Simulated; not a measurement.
# F6CdPd, r2SCAN with spin-orbit coupling: a self-consistent calculation at fixed positions

Program: an electronic-structure code (development build), plane waves with its own PAW datasets. The cell matches entry 1537401 of the Crystallography Open Database, at 1.034 times its volume per atom.

## Input

Lengths are in Å, energies in eV and positions fractional. Keys for the starting density, mixing and convergence are left out.

```yaml
crystal:
  lattice:
    - [5.137777, 0.0, 0.0]
    - [-2.568888, 4.449446, 0.0]
    - [-2.568888, 1.483149, 4.851224]
  atoms:
    - { symbol: F, position: [0.25, 0.083, 0.751] }
    - { symbol: F, position: [0.917, 0.416, 0.751] }
    - { symbol: F, position: [0.584, 0.75, 0.751] }
    - { symbol: F, position: [0.75, 0.917, 0.249] }
    - { symbol: F, position: [0.083, 0.584, 0.249] }
    - { symbol: F, position: [0.416, 0.25, 0.249] }
    - { symbol: Cd, position: [0.5, 0.5, 0.5] }
    - { symbol: Pd, position: [0.0, 0.0, 0.0], spin: 1, spin_axis: [-0.45177, 0.26083, 0.85315] }
kpoints:
  mp_grid: { grid: [4, 4, 4], shift: [0.0, 0.0, 0.0] }
magnetization:
  noncollinear: true
  spin_orbit: true
scf:
  occupations: { method: fermi_dirac }
hamiltonian:
  pseudopotentials: { kind: paw_fr }
  xc: r2scan
basis:
  ecutwfc: 500
```

## Result

- Free energy: -20092.7632 eV per cell, -2511.5954 eV per atom (its zero depends on the PAW datasets)
- Energy extrapolated to zero smearing: -20092.7615 eV per cell
- Valence electrons: 80
- k-points at the start of the run: 36
- Spin: spinor wavefunctions, with every site's spin moment under 0.01 μB

Electrons near each atom are the smooth valence density's integral over a sphere (radii in Å: F 0.96, Cd 1.40, Pd 1.40). The spheres may overlap, only waves up to 11 Å⁻¹ are summed, and the values aren't ionic charges.

| Atom | Electrons |
|---|---|
| F 1 | 6.65 |
| F 2 | 6.65 |
| F 3 | 6.65 |
| F 4 | 6.65 |
| F 5 | 6.65 |
| F 6 | 6.65 |
| Cd 7 | 18.92 |
| Pd 8 | 16.91 |

Long-wave Fourier components of the smooth valence density, as its integral over the cell times exp(-iG·r), in electrons:

| h k l | d, Å | Re | Im |
|---|---|---|---|
| 0 0 1 | 4.851 | -1.80 | 0.00 |
| 0 1 0 | 4.255 | -2.06 | 0.00 |
| 1 0 0 | 4.255 | -2.06 | 0.00 |
| 1 -1 -1 | 4.255 | -2.06 | 0.00 |
| 0 1 1 | 3.796 | 28.2 | 0.00 |
| 1 0 -1 | 3.796 | 28.2 | 0.00 |
| 1 -1 0 | 3.796 | 28.2 | 0.00 |
| 1 0 1 | 2.817 | 23.6 | 0.00 |
| 0 1 -1 | 2.817 | 23.6 | 0.00 |
| 1 -1 -2 | 2.817 | 23.6 | 0.00 |
| 1 1 0 | 2.569 | 7.16 | 0.00 |
| 1 -2 -1 | 2.569 | 7.16 | 0.00 |
| 2 -1 -1 | 2.569 | 7.16 | 0.00 |
| 0 1 2 | 2.436 | -2.14 | 0.00 |

This state isn't known to be the ground state.
